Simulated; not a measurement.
# RhMn3N, PBE: a self-consistent calculation at fixed positions

Program: an electronic-structure code (development build), plane waves with its own PAW datasets. The cell is a known structure type with other elements put in, then strained and with its atoms displaced. It was generated, and needn't be a real material.

## Input

Lengths are in Å, energies in eV and positions fractional. Keys for the starting density, mixing and convergence are left out.

```yaml
crystal:
  lattice:
    - [3.849408, -0.07395, 0.021913]
    - [-0.07395, 3.800023, 0.000255]
    - [0.021913, 0.000255, 3.918587]
  atoms:
    - { symbol: Rh, position: [0.059603, 0.033596, 0.03683], spin: 1, spin_axis: [1.0, 0.0, 0.0] }
    - { symbol: Mn, position: [0.008053, 0.537096, 0.513483], spin: 4.5, spin_axis: [-0.5, 0.86602, 0.0] }
    - { symbol: Mn, position: [0.522177, 0.92121, 0.509071], spin: 4.5, spin_axis: [-0.49999, -0.86603, 0.0] }
    - { symbol: Mn, position: [0.491912, 0.472673, 0.005939], spin: 4.5, spin_axis: [1.0, 1.0e-05, 0.0] }
    - { symbol: "N", position: [0.532414, 0.505099, 0.490777] }
kpoints:
  mp_grid: { grid: [5, 5, 5], shift: [0.0, 0.0, 0.0] }
magnetization:
  noncollinear: true
  spin_orbit: false
scf:
  occupations: { method: fermi_dirac, width: 0.0702 }
hamiltonian:
  pseudopotentials: { kind: paw }
  xc: pbe
basis:
  ecutwfc: 420
```

## Result

- Free energy: -18483.0331 eV per cell, -3696.6066 eV per atom (its zero depends on the PAW datasets)
- Energy extrapolated to zero smearing: -18483.0009 eV per cell
- Valence electrons: 67
- k-points at the start of the run: 63
- Spin: spinor wavefunctions
- Total spin moment of the cell: about (0.3, 0.1, 0.0) μB

Electrons near each atom are the smooth valence density's integral over a sphere (radii in Å: Rh 1.40, Mn 1.40, N 1.02). The spheres may overlap, only waves up to 11 Å⁻¹ are summed, and the values aren't ionic charges. The spin moments are the program's own, under a smooth weight round each atom that overlaps its neighbours', so an atom can show some of a neighbour's spin and they needn't add up to the total.

| Atom | Electrons | Spin moment (x, y, z), μB |
|---|---|---|
| Rh 1 | 16.38 | 0.06, 0.00, 0.00 |
| Mn 2 | 15.21 | -1.01, 1.95, 0.00 |
| Mn 3 | 15.79 | -0.94, -1.83, 0.00 |
| Mn 4 | 15.12 | 2.19, 0.00, 0.00 |
| N 5 | 5.53 | -0.09, -0.13, 0.00 |

Long-wave Fourier components of the smooth valence density, as its integral over the cell times exp(-iG·r), in electrons:

| h k l | d, Å | Re | Im |
|---|---|---|---|
| 0 0 1 | 3.918 | -3.25 | -1.94 |
| 1 0 0 | 3.847 | -3.64 | -3.44 |
| 0 1 0 | 3.798 | -4.15 | 3.83 |
| 1 0 1 | 2.761 | 1.26 | -6.86 |
| 1 -1 0 | 2.756 | 5.02 | 0.74 |
| 1 0 -1 | 2.730 | 2.92 | -4.24 |
| 0 1 1 | 2.728 | 2.69 | -12.7 |
| 0 1 -1 | 2.727 | 4.69 | -8.76 |
| 1 1 0 | 2.652 | 2.04 | -4.59 |
| 1 -1 1 | 2.263 | 27.9 | -8.64 |
| 1 -1 -1 | 2.246 | 28.7 | -1.97 |
| 1 1 1 | 2.205 | 26.3 | -4.10 |
| 1 1 -1 | 2.188 | 28.1 | 1.90 |
| 0 0 2 | 1.959 | 29.6 | -5.24 |

This state isn't known to be the ground state.
